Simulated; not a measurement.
# PdCoO2, r2SCAN: a self-consistent calculation at fixed positions

Program: an electronic-structure code (development build), plane waves with its own PAW datasets. The cell matches entry 4515175 of the Crystallography Open Database, at 1.010 times its volume per atom.

## Input

Lengths are in Å, energies in eV and positions fractional. Keys for the starting density, mixing and convergence are left out.

```yaml
crystal:
  lattice:
    - [1.426975, 2.471591, 0.0]
    - [-1.426975, 2.471591, 0.0]
    - [0.0, -1.647727, 5.97875]
  atoms:
    - { symbol: Pd, position: [0.0, 0.0, 0.0] }
    - { symbol: Co, position: [0.5, 0.5, 0.5] }
    - { symbol: O, position: [0.11215, 0.11215, 0.33645] }
    - { symbol: O, position: [0.88785, 0.88785, 0.66355] }
kpoints:
  mp_grid: { grid: [7, 7, 3], shift: [0.0, 0.0, 0.0] }
magnetization:
  spin_polarized: false
scf:
  occupations: { method: fermi_dirac, width: 0.0225 }
  lower_state_search: "off"
hamiltonian:
  pseudopotentials: { kind: paw }
  xc: r2scan
basis:
  ecutwfc: 500
```

## Result

- Free energy: -13253.4823 eV per cell, -3313.3706 eV per atom (its zero depends on the PAW datasets)
- Energy extrapolated to zero smearing: -13253.4791 eV per cell
- Valence electrons: 47
- k-points at the start of the run: 44
- Spin: not polarised

Electrons near each atom are the smooth valence density's integral over a sphere (radii in Å: Pd 1.40, Co 1.39, O 0.95). The spheres may overlap, only waves up to 11 Å⁻¹ are summed, and the values aren't ionic charges.

| Atom | Electrons |
|---|---|
| Pd 1 | 17.38 |
| Co 2 | 17.80 |
| O 3 | 5.76 |
| O 4 | 5.76 |

Long-wave Fourier components of the smooth valence density, as its integral over the cell times exp(-iG·r), in electrons:

| h k l | d, Å | Re | Im |
|---|---|---|---|
| 0 0 1 | 5.979 | -5.29 | 0.00 |
| 0 0 2 | 2.989 | 20.0 | 0.00 |
| 0 1 0 | 2.449 | 4.18 | 0.00 |
| 1 0 0 | 2.449 | 4.18 | 0.00 |
| 1 1 -1 | 2.449 | 4.18 | 0.00 |
| 0 1 -1 | 2.383 | 21.4 | 0.00 |
| 1 0 -1 | 2.383 | 21.4 | 0.00 |
| 1 1 0 | 2.383 | 21.4 | 0.00 |
| 0 1 1 | 2.165 | 12.2 | 0.00 |
| 1 0 1 | 2.165 | 12.2 | 0.00 |
| 1 1 -2 | 2.165 | 12.2 | 0.00 |
| 0 1 -2 | 2.035 | -7.78 | 0.00 |
| 1 0 -2 | 2.035 | -7.78 | 0.00 |
| 1 1 1 | 2.035 | -7.78 | 0.00 |

This state isn't known to be the ground state.
